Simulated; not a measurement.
# Y2C2I2, PBE with spin-orbit coupling: a self-consistent calculation at fixed positions

Program: an electronic-structure code (development build), plane waves with its own PAW datasets. The cell matches entry 8103927 of the Crystallography Open Database, at 1.017 times its volume per atom.

## Input

Lengths are in Å, energies in eV and positions fractional. Keys for the starting density, mixing and convergence are left out.

```yaml
crystal:
  lattice:
    - [0.0, 3.8882, 0.0]
    - [3.607598, -1.9441, 0.0]
    - [0.544398, 0.0, -10.457629]
  atoms:
    - { symbol: "Y", position: [0.147, 0.294, 0.864] }
    - { symbol: "Y", position: [0.853, 0.706, 0.136] }
    - { symbol: C, position: [0.42366, 0.84732, 0.9694] }
    - { symbol: C, position: [0.57634, 0.15268, 0.0306] }
    - { symbol: I, position: [0.1707, 0.3414, 0.3324] }
    - { symbol: I, position: [0.8293, 0.6586, 0.6676] }
kpoints:
  mp_grid: { grid: [5, 5, 2], shift: [0.0, 0.0, 0.0] }
magnetization:
  noncollinear: true
  spin_orbit: true
scf:
  occupations: { method: gaussian, width: 0.224 }
hamiltonian:
  pseudopotentials: { kind: paw_fr }
  xc: pbe
basis:
  ecutwfc: 420
```

## Result

- Free energy: -23237.8392 eV per cell, -3872.9732 eV per atom (its zero depends on the PAW datasets)
- Energy extrapolated to zero smearing: -23237.8281 eV per cell
- Valence electrons: 64
- k-points at the start of the run: 18
- Spin: spinor wavefunctions, with every site's spin moment under 0.01 μB

Electrons near each atom are the smooth valence density's integral over a sphere (radii in Å: Y 1.40, C 1.06, I 1.40). The spheres may overlap, only waves up to 11 Å⁻¹ are summed, and the values aren't ionic charges.

| Atom | Electrons |
|---|---|
| Y 1 | 8.92 |
| Y 2 | 8.92 |
| C 3 | 4.25 |
| C 4 | 4.25 |
| I 5 | 15.17 |
| I 6 | 15.17 |

Long-wave Fourier components of the smooth valence density, as its integral over the cell times exp(-iG·r), in electrons:

| h k l | d, Å | Re | Im |
|---|---|---|---|
| 0 0 1 | 10.458 | 4.87 | 0.00 |
| 0 0 2 | 5.229 | -10.2 | 0.00 |
| 0 1 0 | 3.603 | -13.1 | 0.00 |
| 0 0 3 | 3.486 | 17.2 | 0.00 |
| 0 1 1 | 3.462 | -1.93 | 0.00 |
| 1 0 0 | 3.422 | 13.2 | 0.00 |
| 1 -1 0 | 3.422 | 13.2 | 0.00 |
| 0 1 -1 | 3.353 | 15.2 | 0.00 |
| 1 0 1 | 3.276 | -14.3 | 0.00 |
| 1 -1 -1 | 3.276 | -14.3 | 0.00 |
| 1 0 -1 | 3.229 | 4.07 | 0.00 |
| 1 -1 1 | 3.229 | 4.07 | 0.00 |
| 0 1 2 | 3.042 | 31.7 | 0.00 |
| 0 1 -2 | 2.897 | -14.0 | 0.00 |

This state isn't known to be the ground state.
